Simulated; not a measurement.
# Tm4InTl4Ni2, a composed functional: a self-consistent calculation at fixed positions

Program: an electronic-structure code (development build), plane waves with its own PAW datasets. The cell is a known structure type with other elements put in, then strained and with its atoms displaced. It was generated, and needn't be a real material.

## Input

Lengths are in Å, energies in eV and positions fractional. Keys for the starting density, mixing and convergence are left out.

```yaml
crystal:
  lattice:
    - [-0.027796, 4.338218, -0.025804]
    - [8.095499, -2.219887, 0.08428]
    - [2.278144, 0.026006, -6.841418]
  atoms:
    - { symbol: Tm, position: [0.39198, 0.81329, 0.392299] }
    - { symbol: Tm, position: [0.583758, 0.177957, 0.607443] }
    - { symbol: Tm, position: [0.330784, 0.694022, 0.93979] }
    - { symbol: Tm, position: [0.655378, 0.320641, 0.05997] }
    - { symbol: In, position: [0.980086, 0.999542, 0.99936] }
    - { symbol: Tl, position: [0.208683, 0.402306, 0.744916] }
    - { symbol: Tl, position: [0.808924, 0.59848, 0.260674] }
    - { symbol: Tl, position: [0.043021, 0.133329, 0.340614] }
    - { symbol: Tl, position: [0.941112, 0.874366, 0.660058] }
    - { symbol: Ni, position: [0.211651, 0.436411, 0.363258] }
    - { symbol: Ni, position: [0.788634, 0.569557, 0.647818] }
kpoints:
  mp_grid: { grid: [4, 3, 3], shift: [0.5, 0.5, 0.5] }
magnetization:
  spin_polarized: false
scf:
  occupations: { method: fermi_dirac }
  lower_state_search: "off"
hamiltonian:
  pseudopotentials: { kind: paw }
  xc: { exchange: pbe, correlation: none }
basis:
  ecutwfc: 420
```

## Result

- Free energy: -113566.4379 eV per cell, -10324.2216 eV per atom (its zero depends on the PAW datasets)
- Energy extrapolated to zero smearing: -113565.6490 eV per cell
- Valence electrons: 193
- k-points at the start of the run: 18
- Spin: not polarised

Electrons near each atom are the smooth valence density's integral over a sphere (radii in Å: Tm 1.40, In 1.40, Tl 1.40, Ni 1.38). The spheres may overlap, only waves up to 11 Å⁻¹ are summed, and the values aren't ionic charges.

| Atom | Electrons |
|---|---|
| Tm 1 | 20.94 |
| Tm 2 | 20.93 |
| Tm 3 | 20.94 |
| Tm 4 | 20.93 |
| In 5 | 11.50 |
| Tl 6 | 11.65 |
| Tl 7 | 11.64 |
| Tl 8 | 11.68 |
| Tl 9 | 11.72 |
| Ni 10 | 17.75 |
| Ni 11 | 17.73 |

Long-wave Fourier components of the smooth valence density, as its integral over the cell times exp(-iG·r), in electrons:

| h k l | d, Å | Re | Im |
|---|---|---|---|
| 0 1 0 | 7.689 | -21.5 | 1.53 |
| 0 0 1 | 6.861 | -16.8 | 0.84 |
| 0 1 1 | 6.144 | -6.84 | 1.51 |
| 0 1 -1 | 4.480 | -2.01 | -0.68 |
| 1 -1 0 | 4.192 | -16.4 | -1.29 |
| 1 0 0 | 4.158 | -9.59 | -1.42 |
| 0 2 1 | 3.905 | 4.44 | 4.08 |
| 0 2 0 | 3.845 | -14.2 | 0.31 |
| 1 0 1 | 3.715 | -11.5 | 0.86 |
| 1 -1 -1 | 3.699 | -12.5 | -2.18 |
| 0 1 2 | 3.568 | -14.5 | -1.50 |
| 1 -1 1 | 3.467 | 16.3 | 0.84 |
| 0 0 2 | 3.430 | 11.8 | 1.13 |
| 1 0 -1 | 3.416 | 13.5 | 3.38 |

This state isn't known to be the ground state.
